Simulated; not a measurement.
# S2Pd4, r2SCAN: a self-consistent calculation at fixed positions

Program: an electronic-structure code (development build), plane waves with its own PAW datasets. The cell is a known structure type with other elements put in, then strained and with its atoms displaced. It was generated, and needn't be a real material.

## Input

Lengths are in Å, energies in eV and positions fractional. Keys for the starting density, mixing and convergence are left out.

```yaml
crystal:
  lattice:
    - [2.908955, 0.035521, -0.005889]
    - [0.061516, 5.194267, -0.120263]
    - [-0.00941, -0.110962, 5.045855]
  atoms:
    - { symbol: S, position: [0.999972, 0.991895, 0.992447] }
    - { symbol: S, position: [0.57427, 0.474187, 0.527279] }
    - { symbol: Pd, position: [0.972512, 0.364302, 0.24786] }
    - { symbol: Pd, position: [0.513595, 0.136086, 0.78379] }
    - { symbol: Pd, position: [0.004281, 0.621106, 0.778822] }
    - { symbol: Pd, position: [0.507533, 0.861028, 0.217096] }
kpoints:
  mp_grid: { grid: [6, 4, 4], shift: [0.5, 0.0, 0.0] }
magnetization:
  spin_polarized: false
scf:
  occupations: { method: methfessel_paxton, width: 0.0118 }
  lower_state_search: "off"
hamiltonian:
  pseudopotentials: { kind: paw }
  xc: r2scan
total_charge: 1
basis:
  ecutwfc: 500
```

## Result

- Free energy: -29766.7908 eV per cell, -4961.1318 eV per atom (its zero depends on the PAW datasets)
- Energy extrapolated to zero smearing: -29766.7908 eV per cell
- Valence electrons: 83
- k-points at the start of the run: 48
- Spin: not polarised

Electrons near each atom are the smooth valence density's integral over a sphere (radii in Å: S 1.32, Pd 1.40). The spheres may overlap, only waves up to 11 Å⁻¹ are summed, and the values aren't ionic charges.

| Atom | Electrons |
|---|---|
| S 1 | 7.92 |
| S 2 | 7.28 |
| Pd 3 | 18.09 |
| Pd 4 | 18.37 |
| Pd 5 | 18.22 |
| Pd 6 | 18.13 |

Long-wave Fourier components of the smooth valence density, as its integral over the cell times exp(-iG·r), in electrons:

| h k l | d, Å | Re | Im |
|---|---|---|---|
| 0 1 0 | 5.189 | -1.25 | -1.28 |
| 0 0 1 | 5.042 | 9.33 | 0.68 |
| 0 1 -1 | 3.700 | 7.71 | 3.20 |
| 0 1 1 | 3.537 | 8.89 | 1.23 |
| 1 0 0 | 2.908 | 0.14 | 4.37 |
| 0 2 0 | 2.595 | -0.19 | 0.69 |
| 1 1 0 | 2.563 | -21.4 | -1.24 |
| 1 0 -1 | 2.523 | -0.35 | -0.38 |
| 0 0 2 | 2.521 | -33.8 | 2.89 |
| 1 0 1 | 2.516 | 2.55 | -0.71 |
| 1 -1 0 | 2.511 | -24.9 | -0.65 |
| 0 2 -1 | 2.350 | -36.2 | -4.20 |
| 0 1 -2 | 2.309 | -2.00 | 2.13 |
| 1 1 -1 | 2.308 | 24.0 | 2.21 |

This state isn't known to be the ground state.
